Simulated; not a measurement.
# I2S2Fe2, PBE with spin-orbit coupling: a self-consistent calculation at fixed positions

Program: an electronic-structure code (development build), plane waves with its own PAW datasets. The cell is a known structure type with other elements put in, then strained and with its atoms displaced. It was generated, and needn't be a real material.

## Input

Lengths are in Å, energies in eV and positions fractional. Keys for the starting density, mixing and convergence are left out.

```yaml
crystal:
  lattice:
    - [4.205805, -0.007531, 0.010557]
    - [-2.109424, 3.589278, -0.020187]
    - [0.029687, -2.431657, 9.899579]
  atoms:
    - { symbol: I, position: [0.098875, 0.241143, 0.347542] }
    - { symbol: I, position: [0.843377, 0.766552, 0.661643] }
    - { symbol: S, position: [0.281456, 0.549274, 0.903472] }
    - { symbol: S, position: [0.684449, 0.398236, 0.091982] }
    - { symbol: Fe, position: [0.355242, 0.749261, 0.158437], spin: 4, spin_axis: [1.0, -0.00179, 0.00251] }
    - { symbol: Fe, position: [0.604795, 0.179654, 0.844627], spin: 4, spin_axis: [1.0, -0.00179, 0.00251] }
kpoints:
  mp_grid: { grid: [5, 5, 2], shift: [0.5, 0.5, 0.0] }
magnetization:
  noncollinear: true
  spin_orbit: true
scf:
  occupations: { method: fermi_dirac, width: 0.0153 }
hamiltonian:
  pseudopotentials: { kind: paw_fr }
  xc: pbe
basis:
  ecutwfc: 420
```

## Result

- Free energy: -25797.2812 eV per cell, -4299.5469 eV per atom (its zero depends on the PAW datasets)
- Energy extrapolated to zero smearing: -25797.2795 eV per cell
- Valence electrons: 78
- k-points at the start of the run: 50
- Spin: spinor wavefunctions
- Total spin moment of the cell: about (0.0, 0.0, -0.1) μB

Electrons near each atom are the smooth valence density's integral over a sphere (radii in Å: I 1.40, S 1.32, Fe 1.40). The spheres may overlap, only waves up to 11 Å⁻¹ are summed, and the values aren't ionic charges. The spin moments are the program's own, under a smooth weight round each atom that overlaps its neighbours', so an atom can show some of a neighbour's spin and they needn't add up to the total.

| Atom | Electrons | Spin moment (x, y, z), μB |
|---|---|---|
| I 1 | 15.03 | -0.02, 0.01, -0.12 |
| I 2 | 15.04 | 0.02, -0.01, 0.11 |
| S 3 | 5.30 | 0.02, -0.01, 0.10 |
| S 4 | 5.30 | -0.02, 0.01, -0.11 |
| Fe 5 | 15.10 | -0.56, 0.15, -3.11 |
| Fe 6 | 15.20 | 0.56, -0.15, 3.03 |

Long-wave Fourier components of the smooth valence density, as its integral over the cell times exp(-iG·r), in electrons:

| h k l | d, Å | Re | Im |
|---|---|---|---|
| 0 0 1 | 9.889 | 8.45 | 0.48 |
| 0 0 2 | 4.945 | -18.1 | 0.94 |
| 1 -1 0 | 3.603 | -4.32 | 5.76 |
| 1 0 0 | 3.595 | -3.51 | 0.51 |
| 0 1 -1 | 3.563 | -1.65 | -4.34 |
| 1 -1 1 | 3.536 | -2.63 | 0.65 |
| 1 0 -1 | 3.519 | 4.55 | 1.23 |
| 0 1 0 | 3.478 | 1.27 | 0.17 |
| 0 0 3 | 3.296 | -3.16 | -1.24 |
| 1 0 1 | 3.255 | -42.2 | -5.69 |
| 1 -1 -1 | 3.252 | -39.1 | -3.06 |
| 0 1 -2 | 3.239 | -42.3 | -6.17 |
| 1 -1 2 | 3.111 | -4.86 | -4.83 |
| 1 0 -2 | 3.091 | -3.23 | -1.95 |

This state isn't known to be the ground state.
